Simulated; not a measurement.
# ICa2P, PBE: a self-consistent calculation at fixed positions

Program: an electronic-structure code (development build), plane waves with its own PAW datasets. The cell is a crystal's, with a point defect. It was generated, and needn't be a real material.

## Input

Lengths are in Å, energies in eV and positions fractional. Keys for the starting density, mixing and convergence are left out.

```yaml
crystal:
  lattice:
    - [4.192732, 0.061221, -0.027882]
    - [-2.043347, 3.718202, -0.041713]
    - [-2.126543, 1.108708, 7.442674]
  atoms:
    - { symbol: I, position: [0.335383, 0.842771, 0.598463] }
    - { symbol: Ca, position: [0.722788, 0.122171, 0.299851] }
    - { symbol: Ca, position: [0.040658, 0.042273, 0.036256] }
    - { symbol: P, position: [0.489804, 0.465259, 0.520439] }
kpoints:
  mp_grid: { grid: [5, 5, 3], shift: [0.5, 0.0, 0.0] }
magnetization:
  spin_polarized: false
scf:
  occupations: { method: fermi_dirac }
  lower_state_search: "off"
hamiltonian:
  pseudopotentials: { kind: paw }
  xc: pbe
basis:
  ecutwfc: 420
```

## Result

- Free energy: -11898.9930 eV per cell, -2974.7483 eV per atom (its zero depends on the PAW datasets)
- Energy extrapolated to zero smearing: -11898.9246 eV per cell
- Valence electrons: 42
- k-points at the start of the run: 38
- Spin: not polarised

Electrons near each atom are the smooth valence density's integral over a sphere (radii in Å: I 1.40, Ca 1.40, P 1.39). The spheres may overlap, only waves up to 11 Å⁻¹ are summed, and the values aren't ionic charges.

| Atom | Electrons |
|---|---|
| I 1 | 15.38 |
| Ca 2 | 8.63 |
| Ca 3 | 8.41 |
| P 4 | 4.96 |

Long-wave Fourier components of the smooth valence density, as the integral over the cell of the density times exp(-iG·r), in electrons:

| h k l | d, Å | Re | Im |
|---|---|---|---|
| 0 0 1 | 7.444 | -10.9 | -1.00 |
| 0 0 2 | 3.722 | 6.95 | -10.9 |
| 0 1 0 | 3.713 | 14.8 | 3.07 |
| 1 0 0 | 3.638 | -3.51 | -5.33 |
| 1 -1 -1 | 3.566 | 10.5 | 2.56 |
| 1 0 -1 | 3.542 | 2.10 | 8.77 |
| 0 1 1 | 3.521 | -8.27 | -9.77 |
| 1 -1 0 | 3.442 | -7.74 | 2.87 |
| 0 1 -1 | 3.154 | 10.5 | -4.82 |
| 1 0 1 | 3.050 | 21.6 | 0.56 |
| 1 -1 -2 | 3.029 | 9.62 | -7.07 |
| 1 0 -2 | 2.887 | 13.8 | -10.6 |
| 0 1 2 | 2.830 | 10.8 | -0.53 |
| 1 -1 1 | 2.814 | 15.9 | -2.87 |

This state isn't known to be the ground state.
